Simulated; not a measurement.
# BiRb2NaCl6, r2SCAN: a self-consistent calculation at fixed positions

Program: an electronic-structure code (development build), plane waves with its own PAW datasets. The cell is a known structure type with other elements put in, at an estimated volume. It was generated, and needn't be a real material.

## Input

Lengths are in Å, energies in eV and positions fractional. Keys for the starting density, mixing and convergence are left out.

```yaml
crystal:
  lattice:
    - [0.0, 5.135786, 5.135786]
    - [5.135786, 0.0, 5.135786]
    - [5.135786, 5.135786, 0.0]
  atoms:
    - { symbol: Bi, position: [0.0, 0.0, 0.0] }
    - { symbol: Rb, position: [0.25, 0.25, 0.25] }
    - { symbol: Rb, position: [0.75, 0.75, 0.75] }
    - { symbol: Na, position: [0.5, 0.5, 0.5] }
    - { symbol: Cl, position: [0.76, 0.24, 0.24] }
    - { symbol: Cl, position: [0.24, 0.76, 0.24] }
    - { symbol: Cl, position: [0.24, 0.76, 0.76] }
    - { symbol: Cl, position: [0.76, 0.24, 0.76] }
    - { symbol: Cl, position: [0.24, 0.24, 0.76] }
    - { symbol: Cl, position: [0.76, 0.76, 0.24] }
kpoints:
  mp_grid: { grid: [3, 3, 3], shift: [0.0, 0.0, 0.0] }
magnetization:
  spin_polarized: false
scf:
  occupations: { method: fermi_dirac }
  lower_state_search: "off"
hamiltonian:
  pseudopotentials: { kind: paw }
  xc: r2scan
basis:
  ecutwfc: 500
```

## Result

- Free energy: -26973.1923 eV per cell, -2697.3192 eV per atom (its zero depends on the PAW datasets)
- Energy extrapolated to zero smearing: -26973.1923 eV per cell
- Valence electrons: 84
- k-points at the start of the run: 4
- Spin: not polarised

Electrons near each atom are the smooth valence density's integral over a sphere (radii in Å: Bi 1.40, Rb 1.40, Na 1.40, Cl 1.28). The spheres may overlap, only waves up to 11 Å⁻¹ are summed, and the values aren't ionic charges.

| Atom | Electrons |
|---|---|
| Bi 1 | 13.00 |
| Rb 2 | 7.43 |
| Rb 3 | 7.43 |
| Na 4 | 8.37 |
| Cl 5 | 6.32 |
| Cl 6 | 6.32 |
| Cl 7 | 6.32 |
| Cl 8 | 6.32 |
| Cl 9 | 6.32 |
| Cl 10 | 6.32 |

Long-wave Fourier components of the smooth valence density, as its integral over the cell times exp(-iG·r), in electrons:

| h k l | d, Å | Re | Im |
|---|---|---|---|
| 0 1 0 | 5.930 | 6.39 | 0.00 |
| 1 0 0 | 5.930 | 6.39 | 0.00 |
| 1 1 1 | 5.930 | 6.39 | 0.00 |
| 0 0 1 | 5.930 | 6.39 | 0.00 |
| 0 1 1 | 5.136 | 17.5 | 0.00 |
| 1 0 1 | 5.136 | 17.5 | 0.00 |
| 1 1 0 | 5.136 | 17.5 | 0.00 |
| 1 -1 0 | 3.631 | 17.9 | 0.00 |
| 0 1 -1 | 3.631 | 17.9 | 0.00 |
| 1 0 -1 | 3.631 | 17.9 | 0.00 |
| 1 2 1 | 3.631 | 17.9 | 0.00 |
| 2 1 1 | 3.631 | 17.9 | 0.00 |
| 1 1 2 | 3.631 | 17.9 | 0.00 |
| 0 1 2 | 3.097 | 0.91 | 0.00 |

This state isn't known to be the ground state.
